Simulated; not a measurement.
# Cl4Se4Y2Br, PBE: a self-consistent calculation at fixed positions

Program: an electronic-structure code (development build), plane waves with its own PAW datasets. The cell is a crystal's, with a point defect. It was generated, and needn't be a real material.

## Input

Lengths are in Å, energies in eV and positions fractional. Keys for the starting density, mixing and convergence are left out.

```yaml
crystal:
  lattice:
    - [6.850662, 0.086714, -0.009925]
    - [-3.342591, 6.177083, 0.06008]
    - [-2.837677, 1.971483, 7.177321]
  atoms:
    - { symbol: Cl, position: [0.577444, 0.351197, 0.217092] }
    - { symbol: Cl, position: [0.415318, 0.627833, 0.821018] }
    - { symbol: Se, position: [0.906615, 0.117941, 0.668569] }
    - { symbol: Se, position: [0.071228, 0.874464, 0.318626] }
    - { symbol: Cl, position: [0.1376, 0.515418, 0.201937] }
    - { symbol: Cl, position: [0.80829, 0.486427, 0.77876] }
    - { symbol: Se, position: [0.261812, 0.045578, 0.8579] }
    - { symbol: Se, position: [0.737839, 0.929021, 0.152061] }
    - { symbol: "Y", position: [0.149895, 0.274402, 0.009819] }
    - { symbol: "Y", position: [0.87794, 0.765737, 0.984783] }
    - { symbol: Br, position: [0.523902, 0.786596, 0.449866] }
kpoints:
  mp_grid: { grid: [3, 3, 3], shift: [0.0, 0.0, 0.0] }
magnetization:
  spin_polarized: false
scf:
  occupations: { method: fermi_dirac }
  lower_state_search: "off"
hamiltonian:
  pseudopotentials: { kind: paw }
  xc: pbe
basis:
  ecutwfc: 420
```

## Result

- Free energy: -36686.1281 eV per cell, -3335.1026 eV per atom (its zero depends on the PAW datasets)
- Energy extrapolated to zero smearing: -36686.0091 eV per cell
- Valence electrons: 121
- k-points at the start of the run: 14
- Spin: not polarised

Electrons near each atom are the smooth valence density's integral over a sphere (radii in Å: Cl 1.28, Se 1.40, Y 1.40, Br 1.40). The spheres may overlap, only waves up to 11 Å⁻¹ are summed, and the values aren't ionic charges.

| Atom | Electrons |
|---|---|
| Cl 1 | 6.19 |
| Cl 2 | 6.24 |
| Se 3 | 14.83 |
| Se 4 | 14.99 |
| Cl 5 | 6.22 |
| Cl 6 | 6.18 |
| Se 7 | 14.91 |
| Se 8 | 14.99 |
| Y 9 | 8.87 |
| Y 10 | 9.01 |
| Br 11 | 5.85 |

Long-wave Fourier components of the smooth valence density, as its integral over the cell times exp(-iG·r), in electrons:

| h k l | d, Å | Re | Im |
|---|---|---|---|
| 0 0 1 | 7.155 | 24.1 | -2.93 |
| 0 1 0 | 5.974 | 28.3 | 7.57 |
| 1 0 0 | 5.931 | 24.1 | 2.36 |
| 1 -1 -1 | 5.614 | 14.7 | -4.50 |
| 0 1 1 | 5.380 | 18.0 | -2.84 |
| 1 -1 0 | 5.337 | 23.2 | 3.88 |
| 1 0 -1 | 5.126 | -3.33 | -4.24 |
| 1 0 1 | 4.157 | 5.70 | -4.53 |
| 0 1 -1 | 4.064 | -16.5 | -1.36 |
| 1 -1 -2 | 3.851 | -32.2 | 5.62 |
| 1 -1 1 | 3.591 | 8.20 | -4.85 |
| 1 1 0 | 3.585 | 6.76 | 0.18 |
| 0 0 2 | 3.578 | -19.6 | 2.63 |
| 0 1 2 | 3.533 | -16.5 | 2.12 |

This state isn't known to be the ground state.
